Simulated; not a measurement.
# Nd4Ni4, PBE +U: a self-consistent calculation at fixed positions

Program: an electronic-structure code (development build), plane waves with its own PAW datasets. The cell matches entry 1535732 of the Crystallography Open Database, at 0.982 times its volume per atom.

## Input

Lengths are in Å, energies in eV and positions fractional. Keys for the starting density, mixing and convergence are left out.

```yaml
crystal:
  lattice:
    - [5.35216583, 0.0, 0.0]
    - [0.0, 5.35216583, 0.0]
    - [0.0, 0.0, 7.56997451]
  atoms:
    - { symbol: Nd, position: [0.974, 0.033, 0.25], spin: 3.0 }
    - { symbol: Nd, position: [0.026, 0.967, 0.75], spin: 3.0 }
    - { symbol: Nd, position: [0.474, 0.467, 0.75], spin: 3.0 }
    - { symbol: Nd, position: [0.526, 0.533, 0.25], spin: 3.0 }
    - { symbol: Ni, position: [0.5, 0.0, 0.0], spin: 2.0 }
    - { symbol: Ni, position: [0.5, 0.0, 0.5], spin: 2.0 }
    - { symbol: Ni, position: [0.0, 0.5, 0.0], spin: 2.0 }
    - { symbol: Ni, position: [0.0, 0.5, 0.5], spin: 2.0 }
kpoints:
  mp_grid: { grid: [4, 4, 3], shift: [0.0, 0.0, 0.5] }
magnetization:
  spin_polarized: true
scf:
  occupations: { method: fermi_dirac }
hamiltonian:
  pseudopotentials: { kind: paw }
  xc: pbe
  hubbard:
    projectors: all-electron-ortho-atomic
    sites:
      - { species: Nd, l: f, u_eff: 4.63 }
      - { species: Ni, l: d, u_eff: 2.84 }
basis:
  ecutwfc: 420
```

## Result

- Free energy: -52674.7416 eV per cell, -6584.3427 eV per atom (its zero depends on the PAW datasets)
- Energy extrapolated to zero smearing: -52674.5995 eV per cell
- Valence electrons: 128
- k-points at the start of the run: 26 (the crystal's symmetry wasn't imposed)
- Spin: collinear
- Total spin moment of the cell: about 12.7 μB

Electrons near each atom are the smooth valence density's integral over a sphere (radii in Å: Nd 1.40, Ni 1.38). The spheres may overlap, only waves up to 11 Å⁻¹ are summed, and the values aren't ionic charges. The spin moments are the program's own, from other spheres that don't overlap.

| Atom | Electrons | Spin moment, μB |
|---|---|---|
| Nd 1 | 11.35 | 3.15 |
| Nd 2 | 11.35 | 3.15 |
| Nd 3 | 11.35 | 3.15 |
| Nd 4 | 11.35 | 3.15 |
| Ni 5 | 17.27 | -0.21 |
| Ni 6 | 17.27 | -0.21 |
| Ni 7 | 17.27 | -0.21 |
| Ni 8 | 17.27 | -0.21 |

Long-wave Fourier components of the smooth valence density, as the integral over the cell of the density times exp(-iG·r), in electrons:

| h k l | d, Å | Re | Im |
|---|---|---|---|
| 1 0 1 | 4.370 | 6.04 | 0.00 |
| 1 0 -1 | 4.370 | -6.04 | 0.00 |
| 0 0 2 | 3.785 | 27.2 | 0.00 |
| 1 1 0 | 3.785 | -28.4 | 0.00 |
| 1 -1 0 | 3.785 | -28.4 | 0.00 |
| 1 1 1 | 3.385 | -6.00 | 0.00 |
| 1 1 -1 | 3.385 | 6.00 | 0.00 |
| 1 -1 1 | 3.385 | 6.00 | 0.00 |
| 1 -1 -1 | 3.385 | -6.00 | 0.00 |
| 1 1 2 | 2.676 | -72.7 | 0.00 |
| 1 1 -2 | 2.676 | -72.7 | 0.00 |
| 1 -1 2 | 2.676 | -72.7 | 0.00 |
| 1 -1 -2 | 2.676 | -72.7 | 0.00 |
| 0 2 0 | 2.676 | 71.6 | 0.00 |

This state isn't known to be the ground state. An open f shell has many self-consistent states, and a run often ends in a higher one.
